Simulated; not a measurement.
# Ru4Ga11, a composed functional: a self-consistent calculation at fixed positions

Program: an electronic-structure code (development build), plane waves with its own PAW datasets. The cell is a crystal's, with a point defect. It was generated, and needn't be a real material.

## Input

Lengths are in Å, energies in eV and positions fractional. Keys for the starting density, mixing and convergence are left out.

```yaml
crystal:
  lattice:
    - [6.56834, 0.196026, -0.01241]
    - [0.196026, 6.600728, -0.104339]
    - [-0.012858, -0.1081, 7.010494]
  atoms:
    - { symbol: Ru, position: [0.360037, 0.342851, 0.993843] }
    - { symbol: Ru, position: [0.138693, 0.823909, 0.519412] }
    - { symbol: Ru, position: [0.657431, 0.643777, 0.984683] }
    - { symbol: Ru, position: [0.83045, 0.141523, 0.46528] }
    - { symbol: Ga, position: [0.010919, 0.491566, 0.991723] }
    - { symbol: Ga, position: [0.024989, 0.502366, 0.493553] }
    - { symbol: Ga, position: [0.544793, 0.967904, 0.996492] }
    - { symbol: Ga, position: [0.140306, 0.141179, 0.256637] }
    - { symbol: Ga, position: [0.375823, 0.635213, 0.770141] }
    - { symbol: Ga, position: [0.850972, 0.85193, 0.274224] }
    - { symbol: Ga, position: [0.684903, 0.359456, 0.76344] }
    - { symbol: Ga, position: [0.645465, 0.324319, 0.189951] }
    - { symbol: Ga, position: [0.823348, 0.83866, 0.719501] }
    - { symbol: Ga, position: [0.343173, 0.665378, 0.224195] }
    - { symbol: Ga, position: [0.166764, 0.144973, 0.740826] }
kpoints:
  mp_grid: { grid: [3, 3, 3], shift: [0.0, 0.5, 0.5] }
magnetization:
  spin_polarized: false
scf:
  occupations: { method: fermi_dirac }
  lower_state_search: "off"
hamiltonian:
  pseudopotentials: { kind: paw }
  xc: { exchange: r2scan, correlation: pbe }
basis:
  ecutwfc: 500
```

## Result

- Free energy: -65246.7264 eV per cell, -4349.7818 eV per atom (its zero depends on the PAW datasets)
- Energy extrapolated to zero smearing: -65246.6297 eV per cell
- Valence electrons: 207
- k-points at the start of the run: 14
- Spin: not polarised

Electrons near each atom are the smooth valence density's integral over a sphere (radii in Å: Ru 1.40, Ga 1.40). The spheres may overlap, only waves up to 11 Å⁻¹ are summed, and the values aren't ionic charges.

| Atom | Electrons |
|---|---|
| Ru 1 | 15.39 |
| Ru 2 | 15.30 |
| Ru 3 | 15.62 |
| Ru 4 | 15.21 |
| Ga 5 | 12.06 |
| Ga 6 | 12.02 |
| Ga 7 | 12.20 |
| Ga 8 | 11.86 |
| Ga 9 | 12.15 |
| Ga 10 | 12.17 |
| Ga 11 | 12.10 |
| Ga 12 | 12.17 |
| Ga 13 | 11.98 |
| Ga 14 | 11.93 |
| Ga 15 | 11.85 |

Long-wave Fourier components of the smooth valence density, as the integral over the cell of the density times exp(-iG·r), in electrons:

| h k l | d, Å | Re | Im |
|---|---|---|---|
| 0 0 1 | 7.008 | 15.9 | 1.75 |
| 0 1 0 | 6.590 | -12.0 | 3.31 |
| 1 0 0 | 6.560 | 9.99 | 5.92 |
| 0 1 -1 | 4.877 | -21.5 | 2.13 |
| 1 0 -1 | 4.795 | -47.6 | 7.35 |
| 1 1 0 | 4.793 | 12.8 | 5.04 |
| 1 0 1 | 4.783 | -48.0 | -1.59 |
| 0 1 1 | 4.728 | -29.2 | -12.0 |
| 1 -1 0 | 4.517 | 12.5 | 6.29 |
| 1 1 -1 | 4.002 | -37.9 | -1.70 |
| 1 1 1 | 3.912 | -25.2 | -13.0 |
| 1 -1 1 | 3.831 | 19.6 | 5.51 |
| 1 -1 -1 | 3.763 | 12.0 | -3.80 |
| 0 0 2 | 3.504 | -1.85 | 0.50 |

This state isn't known to be the ground state.
